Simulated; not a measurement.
# Lu2O2Si2, PBE: a self-consistent calculation at fixed positions

Program: an electronic-structure code (development build), plane waves with its own PAW datasets. The cell is a known structure type with other elements put in, at an estimated volume. It was generated, and needn't be a real material.

## Input

Lengths are in Å, energies in eV and positions fractional. Keys for the starting density, mixing and convergence are left out.

```yaml
crystal:
  lattice:
    - [3.757741, 0.0, 0.0]
    - [0.0, 3.757741, 0.0]
    - [0.0, 0.0, 8.465592]
  atoms:
    - { symbol: Lu, position: [0.0, 0.5, 0.27] }
    - { symbol: Lu, position: [0.5, 0.0, 0.73] }
    - { symbol: O, position: [0.0, 0.5, 0.625] }
    - { symbol: O, position: [0.5, 0.0, 0.375] }
    - { symbol: Si, position: [0.0, 0.0, 0.0] }
    - { symbol: Si, position: [0.5, 0.5, 0.0] }
kpoints:
  mp_grid: { grid: [5, 5, 2], shift: [0.0, 0.0, 0.5] }
magnetization:
  spin_polarized: false
scf:
  occupations: { method: fermi_dirac }
  lower_state_search: "off"
hamiltonian:
  pseudopotentials: { kind: paw }
  xc: pbe
basis:
  ecutwfc: 420
```

## Result

- Free energy: -31872.7964 eV per cell, -5312.1327 eV per atom (its zero depends on the PAW datasets)
- Energy extrapolated to zero smearing: -31872.7427 eV per cell
- Valence electrons: 70
- k-points at the start of the run: 6
- Spin: not polarised

Electrons near each atom are the smooth valence density's integral over a sphere (radii in Å: Lu 1.40, O 0.95, Si 1.40). The spheres may overlap, only waves up to 11 Å⁻¹ are summed, and the values aren't ionic charges.

| Atom | Electrons |
|---|---|
| Lu 1 | 22.61 |
| Lu 2 | 22.61 |
| O 3 | 5.41 |
| O 4 | 5.41 |
| Si 5 | 3.28 |
| Si 6 | 3.28 |

Long-wave Fourier components of the smooth valence density, as its integral over the cell times exp(-iG·r), in electrons:

| h k l | d, Å | Re | Im |
|---|---|---|---|
| 0 0 1 | 8.466 | -7.35 | 0.00 |
| 0 0 2 | 4.233 | -34.6 | 0.00 |
| 0 1 1 | 3.435 | 0.00 | 29.5 |
| 0 1 -1 | 3.435 | 0.00 | -29.5 |
| 1 0 1 | 3.435 | 0.00 | -29.5 |
| 1 0 -1 | 3.435 | 0.00 | 29.5 |
| 0 0 3 | 2.822 | 19.5 | 0.00 |
| 0 1 2 | 2.810 | 0.00 | 0.52 |
| 0 1 -2 | 2.810 | 0.00 | -0.52 |
| 1 0 2 | 2.810 | 0.00 | -0.52 |
| 1 0 -2 | 2.810 | 0.00 | 0.52 |
| 1 1 0 | 2.657 | -38.6 | 0.00 |
| 1 -1 0 | 2.657 | -38.6 | 0.00 |
| 1 1 1 | 2.535 | 10.4 | 0.00 |

This state isn't known to be the ground state.
